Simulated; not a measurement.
# Er4NbGe4Ni2, PBE: a self-consistent calculation at fixed positions

Program: an electronic-structure code (development build), plane waves with its own PAW datasets. The cell is a known structure type with other elements put in, then strained and with its atoms displaced. It was generated, and needn't be a real material.

## Input

Lengths are in Å, energies in eV and positions fractional. Keys for the starting density, mixing and convergence are left out.

```yaml
crystal:
  lattice:
    - [0.006222, 4.169129, -0.009093]
    - [7.621807, -2.073189, 0.007667]
    - [2.195148, 0.017623, -6.58541]
  atoms:
    - { symbol: Er, position: [0.422458, 0.784509, 0.405915] }
    - { symbol: Er, position: [0.550097, 0.132494, 0.624774] }
    - { symbol: Er, position: [0.323706, 0.654764, 0.931331] }
    - { symbol: Er, position: [0.679708, 0.315303, 0.044037] }
    - { symbol: Nb, position: [0.013097, 0.022591, 0.979586] }
    - { symbol: Ge, position: [0.18885, 0.421449, 0.731298] }
    - { symbol: Ge, position: [0.846799, 0.620804, 0.226555] }
    - { symbol: Ge, position: [0.046936, 0.13905, 0.327614] }
    - { symbol: Ge, position: [0.975522, 0.872551, 0.647704] }
    - { symbol: Ni, position: [0.221404, 0.407319, 0.368288] }
    - { symbol: Ni, position: [0.784248, 0.56851, 0.651031] }
kpoints:
  mp_grid: { grid: [5, 3, 3], shift: [0.5, 0.0, 0.5] }
magnetization:
  spin_polarized: false
scf:
  occupations: { method: fermi_dirac }
  lower_state_search: "off"
hamiltonian:
  pseudopotentials: { kind: paw }
  xc: pbe
basis:
  ecutwfc: 420
```

## Result

- Free energy: -81760.2247 eV per cell, -7432.7477 eV per atom (its zero depends on the PAW datasets)
- Energy extrapolated to zero smearing: -81759.1615 eV per cell
- Valence electrons: 193
- k-points at the start of the run: 23
- Spin: not polarised

Electrons near each atom are the smooth valence density's integral over a sphere (radii in Å: Er 1.40, Nb 1.40, Ge 1.40, Ni 1.38). The spheres may overlap, only waves up to 11 Å⁻¹ are summed, and the values aren't ionic charges.

| Atom | Electrons |
|---|---|
| Er 1 | 20.08 |
| Er 2 | 20.11 |
| Er 3 | 20.22 |
| Er 4 | 20.16 |
| Nb 5 | 11.10 |
| Ge 6 | 13.34 |
| Ge 7 | 13.06 |
| Ge 8 | 13.34 |
| Ge 9 | 13.34 |
| Ni 10 | 17.77 |
| Ni 11 | 17.90 |

Long-wave Fourier components of the smooth valence density, as its integral over the cell times exp(-iG·r), in electrons:

| h k l | d, Å | Re | Im |
|---|---|---|---|
| 0 1 0 | 7.235 | -23.4 | 1.22 |
| 0 0 1 | 6.586 | -16.9 | 7.55 |
| 0 1 1 | 5.882 | -14.6 | -4.75 |
| 0 1 -1 | 4.248 | -4.92 | -6.97 |
| 1 0 0 | 4.008 | 1.02 | -6.13 |
| 1 -1 0 | 4.005 | -6.14 | 5.70 |
| 0 2 1 | 3.702 | 2.88 | 13.5 |
| 0 2 0 | 3.617 | -5.75 | -14.1 |
| 1 0 1 | 3.572 | -2.32 | 2.34 |
| 1 -1 -1 | 3.556 | -20.0 | 1.21 |
| 0 1 2 | 3.434 | -1.45 | -5.77 |
| 1 -1 1 | 3.302 | 7.99 | -11.6 |
| 0 0 2 | 3.293 | 1.98 | -1.65 |
| 1 0 -1 | 3.292 | 8.22 | 11.9 |

This state isn't known to be the ground state.
